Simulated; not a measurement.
# V8Pt2Yb2, PBE: a self-consistent calculation at fixed positions

Program: an electronic-structure code (development build), plane waves with its own PAW datasets. The cell is a known structure type with other elements put in, at an estimated volume. It was generated, and needn't be a real material.

## Input

Lengths are in Å, energies in eV and positions fractional. Keys for the starting density, mixing and convergence are left out.

```yaml
crystal:
  lattice:
    - [3.839675, 0.0, 0.0]
    - [1.919838, -7.148101, 0.0]
    - [0.0, 0.0, -6.492463]
  atoms:
    - { symbol: V, position: [0.5, 0.0, 0.0] }
    - { symbol: V, position: [0.5, 0.0, 0.5] }
    - { symbol: Pt, position: [0.77375, 0.4525, 0.75] }
    - { symbol: Pt, position: [0.22625, 0.5475, 0.25] }
    - { symbol: V, position: [0.31762, 0.36476, 0.95174] }
    - { symbol: V, position: [0.68238, 0.63524, 0.45174] }
    - { symbol: V, position: [0.68238, 0.63524, 0.04826] }
    - { symbol: V, position: [0.31762, 0.36476, 0.54826] }
    - { symbol: Yb, position: [0.12919, 0.74162, 0.75] }
    - { symbol: Yb, position: [0.87081, 0.25838, 0.25] }
    - { symbol: V, position: [0.93584, 0.12832, 0.75] }
    - { symbol: V, position: [0.06416, 0.87168, 0.25] }
kpoints:
  mp_grid: { grid: [5, 3, 3], shift: [0.5, 0.0, 0.5] }
magnetization:
  spin_polarized: false
scf:
  occupations: { method: cold, width: 0.1893 }
  lower_state_search: "off"
hamiltonian:
  pseudopotentials: { kind: paw }
  xc: pbe
basis:
  ecutwfc: 420
```

## Result

- Free energy: -75929.7673 eV per cell, -6327.4806 eV per atom (its zero depends on the PAW datasets)
- Energy extrapolated to zero smearing: -75929.8684 eV per cell
- Valence electrons: 188
- k-points at the start of the run: 16
- Spin: not polarised

Electrons near each atom are the smooth valence density's integral over a sphere (radii in Å: V 1.40, Pt 1.40, Yb 1.40). The spheres may overlap, only waves up to 11 Å⁻¹ are summed, and the values aren't ionic charges.

| Atom | Electrons |
|---|---|
| V 1 | 12.22 |
| V 2 | 12.22 |
| Pt 3 | 17.90 |
| Pt 4 | 17.90 |
| V 5 | 12.93 |
| V 6 | 12.93 |
| V 7 | 12.93 |
| V 8 | 12.93 |
| Yb 9 | 22.44 |
| Yb 10 | 22.44 |
| V 11 | 12.48 |
| V 12 | 12.48 |

Long-wave Fourier components of the smooth valence density, as its integral over the cell times exp(-iG·r), in electrons:

| h k l | d, Å | Re | Im |
|---|---|---|---|
| 0 1 0 | 7.148 | -24.7 | 0.00 |
| 0 1 1 | 4.806 | -6.77 | 0.00 |
| 0 1 -1 | 4.806 | 6.77 | 0.00 |
| 1 0 0 | 3.708 | 11.7 | 0.00 |
| 1 1 0 | 3.708 | 11.7 | 0.00 |
| 0 2 0 | 3.574 | -2.19 | 0.00 |
| 0 0 2 | 3.246 | -28.5 | 0.00 |
| 1 0 1 | 3.220 | 4.82 | 0.00 |
| 1 0 -1 | 3.220 | -4.82 | 0.00 |
| 1 1 1 | 3.220 | -4.82 | 0.00 |
| 1 1 -1 | 3.220 | 4.82 | 0.00 |
| 0 2 1 | 3.131 | -2.04 | 0.00 |
| 0 2 -1 | 3.131 | 2.04 | 0.00 |
| 1 2 0 | 2.990 | -13.1 | 0.00 |

This state isn't known to be the ground state.
